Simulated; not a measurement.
# PdPtF6, PBE: a self-consistent calculation at fixed positions

Program: an electronic-structure code (development build), plane waves with its own PAW datasets. The cell is strained, with displaced atoms. It was generated, and needn't be a real material.

## Input

Lengths are in Å, energies in eV and positions fractional. Keys for the starting density, mixing and convergence are left out.

```yaml
crystal:
  lattice:
    - [5.023382, -0.015815, -0.008758]
    - [-2.525387, 4.346124, 0.006105]
    - [0.000835, -2.890253, 4.878252]
  atoms:
    - { symbol: Pd, position: [0.058404, 0.036242, 0.00695] }
    - { symbol: Pt, position: [0.518411, 0.976955, 0.45874] }
    - { symbol: F, position: [0.269176, 0.158336, 0.727855] }
    - { symbol: F, position: [0.575651, 0.844255, 0.744775] }
    - { symbol: F, position: [0.859005, 0.426371, 0.766683] }
    - { symbol: F, position: [0.707947, 0.834758, 0.262366] }
    - { symbol: F, position: [0.408983, 0.16308, 0.261663] }
    - { symbol: F, position: [0.162187, 0.568487, 0.237552] }
kpoints:
  mp_grid: { grid: [4, 5, 4], shift: [0.0, 0.0, 0.5] }
magnetization:
  spin_polarized: false
scf:
  occupations: { method: fermi_dirac }
  lower_state_search: "off"
hamiltonian:
  pseudopotentials: { kind: paw }
  xc: pbe
basis:
  ecutwfc: 420
```

## Result

- Free energy: -24335.3985 eV per cell, -3041.9248 eV per atom (its zero depends on the PAW datasets)
- Energy extrapolated to zero smearing: -24335.2799 eV per cell
- Valence electrons: 78
- k-points at the start of the run: 40
- Spin: not polarised

Electrons near each atom are the smooth valence density's integral over a sphere (radii in Å: Pd 1.40, Pt 1.40, F 0.96). The spheres may overlap, only waves up to 11 Å⁻¹ are summed, and the values aren't ionic charges.

| Atom | Electrons |
|---|---|
| Pd 1 | 17.13 |
| Pt 2 | 18.64 |
| F 3 | 6.67 |
| F 4 | 6.62 |
| F 5 | 6.71 |
| F 6 | 7.02 |
| F 7 | 6.76 |
| F 8 | 6.87 |

Long-wave Fourier components of the smooth valence density, as the integral over the cell of the density times exp(-iG·r), in electrons:

| h k l | d, Å | Re | Im |
|---|---|---|---|
| 0 0 1 | 4.879 | 0.16 | -4.12 |
| 1 -1 0 | 4.182 | -1.26 | 2.74 |
| 0 1 -1 | 4.159 | -6.84 | -1.16 |
| 1 0 0 | 4.154 | -6.00 | -4.64 |
| 1 -1 1 | 3.740 | 25.4 | -2.92 |
| 1 0 -1 | 3.734 | 29.4 | -9.28 |
| 0 1 0 | 3.733 | 27.0 | -1.44 |
| 1 -1 -1 | 2.808 | 16.2 | -4.79 |
| 0 1 -2 | 2.796 | 18.5 | -4.76 |
| 1 0 1 | 2.793 | 17.5 | -1.36 |
| 1 -2 1 | 2.513 | 9.41 | -1.56 |
| 2 -1 0 | 2.512 | 3.64 | -9.39 |
| 1 1 -1 | 2.500 | 0.88 | -7.14 |
| 0 0 2 | 2.440 | -11.0 | 3.50 |

This state isn't known to be the ground state.
